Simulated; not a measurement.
# Sb4Pr2Pd2, a composed functional: a self-consistent calculation at fixed positions

Program: an electronic-structure code (development build), plane waves with its own PAW datasets. The cell is strained, with displaced atoms. It was generated, and needn't be a real material.

## Input

Lengths are in Å, energies in eV and positions fractional. Keys for the starting density, mixing and convergence are left out.

```yaml
crystal:
  lattice:
    - [4.235349, -0.200135, 0.047568]
    - [-0.200135, 4.596019, -0.016808]
    - [0.104343, -0.03687, 9.654619]
  atoms:
    - { symbol: Sb, position: [0.756324, 0.250087, 0.502828] }
    - { symbol: Sb, position: [0.265518, 0.750095, 0.507916] }
    - { symbol: Sb, position: [0.244465, 0.243588, 0.651616] }
    - { symbol: Sb, position: [0.729253, 0.731966, 0.341571] }
    - { symbol: Pr, position: [0.252821, 0.236481, 0.254587] }
    - { symbol: Pr, position: [0.751891, 0.747595, 0.742536] }
    - { symbol: Pd, position: [0.742294, 0.237113, 0.00521] }
    - { symbol: Pd, position: [0.248485, 0.74743, 0.991796] }
kpoints:
  mp_grid: { grid: [4, 4, 2], shift: [0.5, 0.0, 0.5] }
magnetization:
  spin_polarized: false
scf:
  occupations: { method: gaussian, width: 0.011 }
  lower_state_search: standard
hamiltonian:
  pseudopotentials: { kind: paw }
  xc: { exchange: r2scan, correlation: pbe }
basis:
  ecutwfc: 500
```

## Result

- Free energy: -53853.1835 eV per cell, -6731.6479 eV per atom (its zero depends on the PAW datasets)
- Energy extrapolated to zero smearing: -53853.1830 eV per cell
- Valence electrons: 122
- k-points at the start of the run: 16
- Spin: not polarised

Electrons near each atom are the smooth valence density's integral over a sphere (radii in Å: Sb 1.40, Pr 1.40, Pd 1.40). The spheres may overlap, only waves up to 11 Å⁻¹ are summed, and the values aren't ionic charges.

| Atom | Electrons |
|---|---|
| Sb 1 | 13.66 |
| Sb 2 | 13.65 |
| Sb 3 | 13.58 |
| Sb 4 | 13.48 |
| Pr 5 | 10.46 |
| Pr 6 | 10.50 |
| Pd 7 | 17.04 |
| Pd 8 | 17.04 |

Long-wave Fourier components of the smooth valence density, as its integral over the cell times exp(-iG·r), in electrons:

| h k l | d, Å | Re | Im |
|---|---|---|---|
| 0 0 1 | 9.653 | -10.4 | 0.93 |
| 0 0 2 | 4.826 | 27.2 | -1.74 |
| 0 1 0 | 4.581 | 0.73 | 0.04 |
| 1 0 0 | 4.222 | -2.33 | -0.03 |
| 0 1 -1 | 4.148 | 0.64 | -0.26 |
| 0 1 1 | 4.129 | 2.05 | 0.88 |
| 1 0 1 | 3.899 | 4.63 | 1.90 |
| 1 0 -1 | 3.838 | -3.50 | -1.48 |
| 0 1 -2 | 3.333 | 18.9 | 0.58 |
| 0 1 2 | 3.313 | -17.4 | -2.18 |
| 1 -1 0 | 3.255 | -12.3 | 1.07 |
| 0 0 3 | 3.218 | 25.8 | 3.86 |
| 1 0 2 | 3.212 | -15.2 | -1.89 |
| 1 0 -2 | 3.144 | 13.9 | 0.70 |

This state isn't known to be the ground state.
